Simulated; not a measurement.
# Sb4Sr2Fe2, PBE: a self-consistent calculation at fixed positions

Program: an electronic-structure code (development build), plane waves with its own PAW datasets. The cell is a known structure type with other elements put in, then strained and with its atoms displaced. It was generated, and needn't be a real material.

## Input

Lengths are in Å, energies in eV and positions fractional. Keys for the starting density, mixing and convergence are left out.

```yaml
crystal:
  lattice:
    - [-0.005052, -0.004395, 5.415753]
    - [7.15003, 0.047536, -0.006646]
    - [3.617276, 6.030682, -2.716033]
  atoms:
    - { symbol: Sb, position: [0.005818, 0.250032, 0.004625] }
    - { symbol: Sb, position: [0.001396, 0.760932, 0.996524] }
    - { symbol: Sr, position: [0.326539, 0.66666, 0.659771] }
    - { symbol: Sr, position: [0.668579, 0.324768, 0.344945] }
    - { symbol: Fe, position: [0.250142, 0.007705, 0.996029] }
    - { symbol: Fe, position: [0.757723, 0.996747, 0.000293] }
    - { symbol: Sb, position: [0.650571, 0.85028, 0.301001] }
    - { symbol: Sb, position: [0.352124, 0.149412, 0.701439] }
kpoints:
  mp_grid: { grid: [4, 3, 3], shift: [0.0, 0.5, 0.0] }
magnetization:
  spin_polarized: false
scf:
  occupations: { method: fermi_dirac }
  lower_state_search: "off"
hamiltonian:
  pseudopotentials: { kind: paw }
  xc: pbe
basis:
  ecutwfc: 420
```

## Result

- Free energy: -41986.4100 eV per cell, -5248.3012 eV per atom (its zero depends on the PAW datasets)
- Energy extrapolated to zero smearing: -41986.2954 eV per cell
- Valence electrons: 112
- k-points at the start of the run: 19
- Spin: not polarised

Electrons near each atom are the smooth valence density's integral over a sphere (radii in Å: Sb 1.40, Sr 1.40, Fe 1.40). The spheres may overlap, only waves up to 11 Å⁻¹ are summed, and the values aren't ionic charges.

| Atom | Electrons |
|---|---|
| Sb 1 | 13.41 |
| Sb 2 | 13.51 |
| Sr 3 | 7.95 |
| Sr 4 | 7.95 |
| Fe 5 | 16.83 |
| Fe 6 | 16.80 |
| Sb 7 | 13.42 |
| Sb 8 | 13.47 |

Long-wave Fourier components of the smooth valence density, as its integral over the cell times exp(-iG·r), in electrons:

| h k l | d, Å | Re | Im |
|---|---|---|---|
| 0 1 1 | 6.179 | 37.5 | -0.28 |
| 0 1 0 | 6.108 | 38.1 | -0.64 |
| 0 0 1 | 6.004 | 38.5 | 0.43 |
| 1 0 -1 | 4.940 | 3.71 | -0.67 |
| 1 0 0 | 4.934 | 3.87 | -0.54 |
| 1 -1 -1 | 4.321 | -8.28 | 0.07 |
| 1 1 0 | 4.313 | -9.85 | 0.71 |
| 0 2 1 | 3.575 | 36.1 | 1.39 |
| 1 -1 -2 | 3.523 | 1.07 | -0.11 |
| 1 1 1 | 3.514 | 0.16 | -0.24 |
| 0 1 2 | 3.513 | 16.3 | 0.51 |
| 1 1 -1 | 3.492 | 0.61 | -0.35 |
| 1 -1 0 | 3.492 | 2.60 | 0.00 |
| 0 1 -1 | 3.473 | 17.7 | -0.37 |

This state isn't known to be the ground state.
